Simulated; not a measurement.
# Se4Y2Rb2, PBE: a self-consistent calculation at fixed positions

Program: an electronic-structure code (development build), plane waves with its own PAW datasets. The cell is a slab in vacuum. It was generated, and needn't be a real material.

## Input

Lengths are in Å, energies in eV and positions fractional. Keys for the starting density, mixing and convergence are left out.

```yaml
crystal:
  lattice:
    - [4.281224, 0.0, 0.0]
    - [-2.15105, 3.696884, 0.0]
    - [0.0, 0.0, 25.540865]
  atoms:
    - { symbol: Se, position: [0.188269, 0.794456, 0.029649] }
    - { symbol: Se, position: [0.882747, 0.145153, 0.338457] }
    - { symbol: Se, position: [0.542782, 0.467373, 0.209782] }
    - { symbol: Se, position: [0.212898, 0.820007, 0.512018] }
    - { symbol: "Y", position: [0.207155, 0.801299, 0.273806] }
    - { symbol: "Y", position: [0.879899, 0.114651, 0.576086] }
    - { symbol: Rb, position: [0.851505, 0.113451, 0.120679] }
    - { symbol: Rb, position: [0.549423, 0.447422, 0.4259] }
kpoints:
  mp_grid: { grid: [5, 5, 1], shift: [0.0, 0.5, 0.0] }
magnetization:
  spin_polarized: false
scf:
  occupations: { method: fermi_dirac }
  lower_state_search: "off"
hamiltonian:
  pseudopotentials: { kind: paw }
  xc: pbe
basis:
  ecutwfc: 420
```

## Result

- Free energy: -36116.4542 eV per cell, -4514.5568 eV per atom (its zero depends on the PAW datasets)
- Energy extrapolated to zero smearing: -36116.3225 eV per cell
- Valence electrons: 104
- k-points at the start of the run: 13
- Spin: not polarised

Electrons near each atom are the smooth valence density's integral over a sphere (radii in Å: Se 1.40, Y 1.40, Rb 1.40). The spheres may overlap, only waves up to 11 Å⁻¹ are summed, and the values aren't ionic charges.

| Atom | Electrons |
|---|---|
| Se 1 | 14.61 |
| Se 2 | 15.09 |
| Se 3 | 15.07 |
| Se 4 | 15.07 |
| Y 5 | 8.68 |
| Y 6 | 8.65 |
| Rb 7 | 7.48 |
| Rb 8 | 7.50 |

Long-wave Fourier components of the smooth valence density, as its integral over the cell times exp(-iG·r), in electrons:

| h k l | d, Å | Re | Im |
|---|---|---|---|
| 0 0 1 | 25.541 | -17.3 | -46.5 |
| 0 0 2 | 12.770 | 11.0 | -8.56 |
| 0 0 3 | 8.514 | -0.87 | 9.48 |
| 0 0 4 | 6.385 | 18.6 | -20.6 |
| 0 0 5 | 5.108 | 3.28 | 1.82 |
| 0 0 6 | 4.257 | 11.8 | -21.7 |
| 1 -1 0 | 3.709 | -10.0 | -3.82 |
| 1 0 0 | 3.700 | 9.02 | -7.73 |
| 0 1 0 | 3.697 | 9.73 | 7.38 |
| 1 -1 1 | 3.671 | -0.35 | -10.9 |
| 1 -1 -1 | 3.671 | -0.47 | -1.21 |
| 1 0 1 | 3.662 | 1.01 | -0.44 |
| 1 0 -1 | 3.662 | -8.25 | -7.52 |
| 0 1 1 | 3.659 | -10.7 | 11.4 |

This state isn't known to be the ground state.
